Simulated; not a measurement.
# TiNiF6, PBE with on-site exact exchange: a self-consistent calculation at fixed positions

Program: an electronic-structure code (development build), plane waves with its own PAW datasets. The cell is a known structure type with other elements put in, at an estimated volume. It was generated, and needn't be a real material.

## Input

Lengths are in Å, energies in eV and positions fractional. Keys for the starting density, mixing and convergence are left out.

```yaml
crystal:
  lattice:
    - [0.0, 3.90264518, 3.90264518]
    - [3.90264518, 0.0, 3.90264518]
    - [3.90264518, 3.90264518, 0.0]
  atoms:
    - { symbol: Ti, position: [0.0, 0.0, 0.0] }
    - { symbol: Ni, position: [0.5, 0.5, 0.5] }
    - { symbol: F, position: [0.748, 0.252, 0.252] }
    - { symbol: F, position: [0.252, 0.748, 0.252] }
    - { symbol: F, position: [0.252, 0.748, 0.748] }
    - { symbol: F, position: [0.748, 0.252, 0.748] }
    - { symbol: F, position: [0.252, 0.252, 0.748] }
    - { symbol: F, position: [0.748, 0.748, 0.252] }
kpoints:
  mp_grid: { grid: [4, 4, 4], shift: [0.0, 0.0, 0.0] }
magnetization:
  spin_polarized: true
scf:
  occupations: { method: gaussian, width: 0.0439 }
hamiltonian:
  pseudopotentials: { kind: paw }
  xc: pbe
  hubbard:
    projectors: all-electron-ortho-atomic
    sites: [{ species: Ni, l: d, exx: { coeff: 0.11 } }]
basis:
  ecutwfc: 420
```

## Result

- Free energy: -13190.3041 eV per cell, -1648.7880 eV per atom (its zero depends on the PAW datasets)
- Energy extrapolated to zero smearing: -13190.3041 eV per cell
- Valence electrons: 72
- k-points at the start of the run: 8
- Spin: collinear
- Total spin moment of the cell: about 2.0 μB

Electrons near each atom are the smooth valence density's integral over a sphere (radii in Å: Ti 1.40, Ni 1.38, F 0.96). The spheres may overlap, only waves up to 11 Å⁻¹ are summed, and the values aren't ionic charges. The spin moments are the program's own, from other spheres that don't overlap.

| Atom | Electrons | Spin moment, μB |
|---|---|---|
| Ti 1 | 11.40 | 0.04 |
| Ni 2 | 17.97 | 1.70 |
| F 3 | 6.71 | 0.03 |
| F 4 | 6.71 | 0.03 |
| F 5 | 6.71 | 0.03 |
| F 6 | 6.71 | 0.03 |
| F 7 | 6.71 | 0.03 |
| F 8 | 6.71 | 0.03 |

Eigenvalues of the Hubbard occupation matrices (spin up; spin down):

- Ni 2 3d: 0.98 0.98 0.99 0.99 0.99; 0.12 0.12 0.99 0.99 0.99

Long-wave Fourier components of the smooth valence density, as the integral over the cell of the density times exp(-iG·r), in electrons:

| h k l | d, Å | Re | Im |
|---|---|---|---|
| 0 0 1 | 4.506 | -6.89 | 0.00 |
| 0 1 0 | 4.506 | -6.89 | 0.00 |
| 1 0 0 | 4.506 | -6.89 | 0.00 |
| 1 1 1 | 4.506 | -6.89 | 0.00 |
| 0 1 1 | 3.903 | 35.1 | 0.00 |
| 1 0 1 | 3.903 | 35.1 | 0.00 |
| 1 1 0 | 3.903 | 35.1 | 0.00 |
| 0 1 -1 | 2.760 | 8.99 | 0.00 |
| 1 0 -1 | 2.760 | 8.99 | 0.00 |
| 1 1 2 | 2.760 | 8.99 | 0.00 |
| 1 -1 0 | 2.760 | 8.99 | 0.00 |
| 1 2 1 | 2.760 | 8.99 | 0.00 |
| 2 1 1 | 2.760 | 8.99 | 0.00 |
| 0 1 2 | 2.353 | -5.93 | 0.00 |

This state isn't known to be the ground state.
